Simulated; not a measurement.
# Ag2Mg2Sb2, PBEsol: a self-consistent calculation at fixed positions

Program: an electronic-structure code (development build), plane waves with its own PAW datasets. The cell is strained, with displaced atoms. It was generated, and needn't be a real material.

## Input

Lengths are in Å, energies in eV and positions fractional. Keys for the starting density, mixing and convergence are left out.

```yaml
crystal:
  lattice:
    - [-3.524071, 6.682799, 3.440909]
    - [3.442347, -0.0579, 3.474986]
    - [3.32709, 3.21423, 0.057357]
  atoms:
    - { symbol: Ag, position: [0.130089, 0.40775, 0.218166] }
    - { symbol: Ag, position: [0.624699, 0.956333, 0.161413] }
    - { symbol: Mg, position: [0.269485, 0.802325, 0.447986] }
    - { symbol: Mg, position: [0.771745, 0.256595, 0.530452] }
    - { symbol: Sb, position: [0.977741, 0.957974, 0.087177] }
    - { symbol: Sb, position: [0.500563, 0.474763, 9.4e-05] }
kpoints:
  mp_grid: { grid: [3, 4, 5], shift: [0.0, 0.0, 0.0] }
magnetization:
  spin_polarized: false
scf:
  occupations: { method: fermi_dirac }
  lower_state_search: "off"
hamiltonian:
  pseudopotentials: { kind: paw }
  xc: pbesol
basis:
  ecutwfc: 420
```

## Result

- Free energy: -31685.1122 eV per cell, -5280.8520 eV per atom (its zero depends on the PAW datasets)
- Energy extrapolated to zero smearing: -31685.0847 eV per cell
- Valence electrons: 88
- k-points at the start of the run: 31
- Spin: not polarised

Electrons near each atom are the smooth valence density's integral over a sphere (radii in Å: Ag 1.40, Mg 1.40, Sb 1.40). The spheres may overlap, only waves up to 11 Å⁻¹ are summed, and the values aren't ionic charges.

| Atom | Electrons |
|---|---|
| Ag 1 | 18.05 |
| Ag 2 | 18.20 |
| Mg 3 | 8.74 |
| Mg 4 | 8.87 |
| Sb 5 | 13.08 |
| Sb 6 | 13.10 |

Long-wave Fourier components of the smooth valence density, as the integral over the cell of the density times exp(-iG·r), in electrons:

| h k l | d, Å | Re | Im |
|---|---|---|---|
| 1 0 0 | 7.896 | -0.42 | 1.52 |
| 0 1 0 | 4.153 | 3.93 | -3.51 |
| 0 1 1 | 4.069 | 2.08 | -4.43 |
| 1 -1 0 | 3.972 | -3.94 | 23.6 |
| 2 0 0 | 3.948 | 5.15 | -22.7 |
| 1 0 1 | 3.925 | -10.3 | -1.61 |
| 1 1 1 | 3.879 | 5.97 | 33.3 |
| 0 0 1 | 3.794 | 15.2 | -33.0 |
| 1 1 0 | 3.437 | 7.34 | 10.8 |
| 1 -1 -1 | 3.402 | 5.88 | 3.24 |
| 2 0 1 | 3.289 | 7.86 | -14.3 |
| 2 -1 0 | 3.148 | 2.22 | -0.34 |
| 2 1 1 | 3.092 | -0.55 | -1.84 |
| 1 0 -1 | 3.070 | -0.10 | 8.91 |

This state isn't known to be the ground state.
